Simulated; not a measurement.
# Si8Ru2Li2, PBE: a self-consistent calculation at fixed positions

Program: an electronic-structure code (development build), plane waves with its own PAW datasets. The cell is a known structure type with other elements put in, then strained and with its atoms displaced. It was generated, and needn't be a real material.

## Input

Lengths are in Å, energies in eV and positions fractional. Keys for the starting density, mixing and convergence are left out.

```yaml
crystal:
  lattice:
    - [0.090045, 5.612764, 0.020504]
    - [5.863108, 0.090045, 0.000982]
    - [2.975749, 2.834122, -4.722396]
  atoms:
    - { symbol: Si, position: [0.703768, 0.50705, 0.273805] }
    - { symbol: Si, position: [0.536471, 0.032718, 0.260454] }
    - { symbol: Si, position: [0.024028, 0.209387, 0.269483] }
    - { symbol: Si, position: [0.212566, 0.722166, 0.259594] }
    - { symbol: Si, position: [0.778398, 0.292885, 0.738888] }
    - { symbol: Si, position: [0.982773, 0.786642, 0.729869] }
    - { symbol: Si, position: [0.457295, 0.971989, 0.735924] }
    - { symbol: Si, position: [0.307281, 0.476663, 0.741679] }
    - { symbol: Ru, position: [0.259765, 0.229474, 0.505906] }
    - { symbol: Ru, position: [0.770049, 0.752895, 0.505623] }
    - { symbol: Li, position: [0.000875, 0.990898, 0.994805] }
    - { symbol: Li, position: [0.490354, 0.505123, 0.991143] }
kpoints:
  mp_grid: { grid: [4, 4, 4], shift: [0.0, 0.5, 0.5] }
magnetization:
  spin_polarized: false
scf:
  occupations: { method: fermi_dirac }
  lower_state_search: "off"
hamiltonian:
  pseudopotentials: { kind: paw }
  xc: pbe
basis:
  ecutwfc: 420
```

## Result

- Free energy: -17254.8337 eV per cell, -1437.9028 eV per atom (its zero depends on the PAW datasets)
- Energy extrapolated to zero smearing: -17254.7662 eV per cell
- Valence electrons: 70
- k-points at the start of the run: 32
- Spin: not polarised

Electrons near each atom are the smooth valence density's integral over a sphere (radii in Å: Si 1.40, Ru 1.40, Li 1.40). The spheres may overlap, only waves up to 11 Å⁻¹ are summed, and the values aren't ionic charges.

| Atom | Electrons |
|---|---|
| Si 1 | 3.58 |
| Si 2 | 3.68 |
| Si 3 | 3.67 |
| Si 4 | 3.61 |
| Si 5 | 3.59 |
| Si 6 | 3.74 |
| Si 7 | 3.85 |
| Si 8 | 3.56 |
| Ru 9 | 15.96 |
| Ru 10 | 15.98 |
| Li 11 | 3.89 |
| Li 12 | 3.96 |

Long-wave Fourier components of the smooth valence density, as its integral over the cell times exp(-iG·r), in electrons:

| h k l | d, Å | Re | Im |
|---|---|---|---|
| 0 1 0 | 4.984 | 2.01 | 0.06 |
| 0 1 1 | 4.983 | -2.34 | -0.15 |
| 1 0 0 | 4.842 | 0.40 | -0.37 |
| 1 0 1 | 4.811 | -0.55 | -0.59 |
| 0 0 1 | 4.733 | -22.8 | 1.18 |
| 1 1 1 | 4.118 | 24.0 | -1.25 |
| 1 -1 0 | 3.991 | 23.3 | -4.12 |
| 1 1 0 | 3.115 | -15.2 | 0.89 |
| 1 1 2 | 3.098 | -15.9 | 2.84 |
| 1 -1 -1 | 3.059 | -15.8 | 2.17 |
| 1 -1 1 | 3.043 | -15.1 | 4.18 |
| 0 2 1 | 2.930 | 19.8 | 1.77 |
| 2 0 1 | 2.805 | 18.4 | -3.72 |
| 0 1 -1 | 2.779 | -1.16 | 0.17 |

This state isn't known to be the ground state.
